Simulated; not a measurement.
# CaSnB2O6, a composed functional: a self-consistent calculation at fixed positions

Program: an electronic-structure code (development build), plane waves with its own PAW datasets. The cell is strained, with displaced atoms. It was generated, and needn't be a real material.

## Input

Lengths are in Å, energies in eV and positions fractional. Keys for the starting density, mixing and convergence are left out.

```yaml
crystal:
  lattice:
    - [2.431199, 4.20472, 0.012747]
    - [-2.392547, 4.182404, 0.002434]
    - [-2.394052, 1.396363, 5.301333]
  atoms:
    - { symbol: Ca, position: [0.014449, 0.968576, 0.011062] }
    - { symbol: Sn, position: [0.501867, 0.027551, 0.485928] }
    - { symbol: B, position: [0.223369, 0.511768, 0.726375] }
    - { symbol: B, position: [0.756727, 0.493088, 0.264543] }
    - { symbol: O, position: [0.518216, 0.262203, 0.719989] }
    - { symbol: O, position: [0.278176, 0.781216, 0.739783] }
    - { symbol: O, position: [0.920536, 0.588758, 0.73868] }
    - { symbol: O, position: [0.514764, 0.782232, 0.280521] }
    - { symbol: O, position: [0.722777, 0.232284, 0.246192] }
    - { symbol: O, position: [0.011648, 0.510349, 0.278125] }
kpoints:
  mp_grid: { grid: [5, 5, 4], shift: [0.5, 0.0, 0.5] }
magnetization:
  spin_polarized: false
scf:
  occupations: { method: fermi_dirac, width: 0.038 }
  lower_state_search: "off"
hamiltonian:
  pseudopotentials: { kind: paw }
  xc: { exchange: rpbe, correlation: lda }
basis:
  ecutwfc: 420
```

## Result

- Free energy: -11723.7013 eV per cell, -1172.3701 eV per atom (its zero depends on the PAW datasets)
- Energy extrapolated to zero smearing: -11723.7013 eV per cell
- Valence electrons: 66
- k-points at the start of the run: 50
- Spin: not polarised

Electrons near each atom are the smooth valence density's integral over a sphere (radii in Å: Ca 1.40, Sn 1.40, B 1.15, O 0.95). The spheres may overlap, only waves up to 11 Å⁻¹ are summed, and the values aren't ionic charges.

| Atom | Electrons |
|---|---|
| Ca 1 | 8.66 |
| Sn 2 | 12.58 |
| B 3 | 5.29 |
| B 4 | 5.87 |
| O 5 | 5.95 |
| O 6 | 5.87 |
| O 7 | 6.00 |
| O 8 | 6.02 |
| O 9 | 5.96 |
| O 10 | 6.04 |

Long-wave Fourier components of the smooth valence density, as the integral over the cell of the density times exp(-iG·r), in electrons:

| h k l | d, Å | Re | Im |
|---|---|---|---|
| 0 0 1 | 5.304 | -7.45 | -1.41 |
| 1 0 0 | 4.065 | -4.97 | 2.70 |
| 1 1 0 | 4.051 | -3.86 | 3.19 |
| 0 1 1 | 4.027 | -4.22 | 0.74 |
| 1 1 1 | 3.715 | 8.06 | 1.32 |
| 1 0 -1 | 3.704 | 6.43 | -0.46 |
| 0 1 0 | 3.693 | 5.42 | 2.67 |
| 1 0 1 | 2.896 | 22.2 | -0.43 |
| 1 1 -1 | 2.881 | 21.4 | -2.99 |
| 0 1 2 | 2.874 | 18.7 | -2.72 |
| 0 0 2 | 2.652 | -14.0 | 0.62 |
| 1 1 2 | 2.539 | 1.61 | -2.74 |
| 0 1 -1 | 2.531 | 1.11 | 2.74 |
| 1 0 -2 | 2.529 | -0.28 | -1.87 |

This state isn't known to be the ground state.
